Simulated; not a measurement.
# P3SnSc4, r2SCAN: a self-consistent calculation at fixed positions

Program: an electronic-structure code (development build), plane waves with its own PAW datasets. The cell is a crystal's, with a point defect. It was generated, and needn't be a real material.

## Input

Lengths are in Å, energies in eV and positions fractional. Keys for the starting density, mixing and convergence are left out.

```yaml
crystal:
  lattice:
    - [-2.380022, 5.182347, 2.779265]
    - [2.72605, -2.381, 5.484212]
    - [2.860426, 2.768175, 0.1264]
  atoms:
    - { symbol: P, position: [0.263956, 0.398542, 0.838048] }
    - { symbol: P, position: [0.277925, 0.889837, 0.41019] }
    - { symbol: Sn, position: [0.724071, 0.096354, 0.66057] }
    - { symbol: P, position: [0.728849, 0.645054, 0.168806] }
    - { symbol: Sc, position: [0.98793, 0.008404, 0.007636] }
    - { symbol: Sc, position: [0.004962, 0.486317, 0.517557] }
    - { symbol: Sc, position: [0.497198, 0.753532, 0.755034] }
    - { symbol: Sc, position: [0.527333, 0.23908, 0.237202] }
kpoints:
  mp_grid: { grid: [3, 3, 5], shift: [0.5, 0.0, 0.0] }
magnetization:
  spin_polarized: false
scf:
  occupations: { method: fermi_dirac }
  lower_state_search: "off"
hamiltonian:
  pseudopotentials: { kind: paw }
  xc: r2scan
total_charge: 1
basis:
  ecutwfc: 500
```

## Result

- Free energy: -16895.9021 eV per cell, -2111.9878 eV per atom (its zero depends on the PAW datasets)
- Energy extrapolated to zero smearing: -16895.8235 eV per cell
- Valence electrons: 72
- k-points at the start of the run: 23
- Spin: not polarised

Electrons near each atom are the smooth valence density's integral over a sphere (radii in Å: P 1.39, Sn 1.40, Sc 1.40). The spheres may overlap, only waves up to 11 Å⁻¹ are summed, and the values aren't ionic charges.

| Atom | Electrons |
|---|---|
| P 1 | 4.54 |
| P 2 | 4.54 |
| Sn 3 | 12.80 |
| P 4 | 4.52 |
| Sc 5 | 9.52 |
| Sc 6 | 9.38 |
| Sc 7 | 9.79 |
| Sc 8 | 9.65 |

Long-wave Fourier components of the smooth valence density, as its integral over the cell times exp(-iG·r), in electrons:

| h k l | d, Å | Re | Im |
|---|---|---|---|
| 0 1 0 | 6.510 | 8.36 | -4.85 |
| 1 0 0 | 5.987 | -3.47 | 9.77 |
| 1 -1 0 | 4.683 | -7.38 | 8.90 |
| 1 1 0 | 4.175 | 3.00 | 6.86 |
| 1 0 1 | 3.777 | -3.23 | -2.70 |
| 0 0 1 | 3.763 | -3.85 | 7.26 |
| 0 1 1 | 3.417 | 0.72 | 5.11 |
| 1 1 1 | 3.315 | 12.0 | -0.32 |
| 0 2 0 | 3.255 | 3.45 | -6.35 |
| 1 -1 1 | 3.221 | -2.34 | -6.49 |
| 0 1 -1 | 3.119 | 12.3 | -1.93 |
| 1 -2 0 | 3.008 | 11.2 | -1.21 |
| 2 0 0 | 2.994 | 11.6 | -3.49 |
| 2 -1 0 | 2.846 | -1.05 | -2.98 |

This state isn't known to be the ground state.
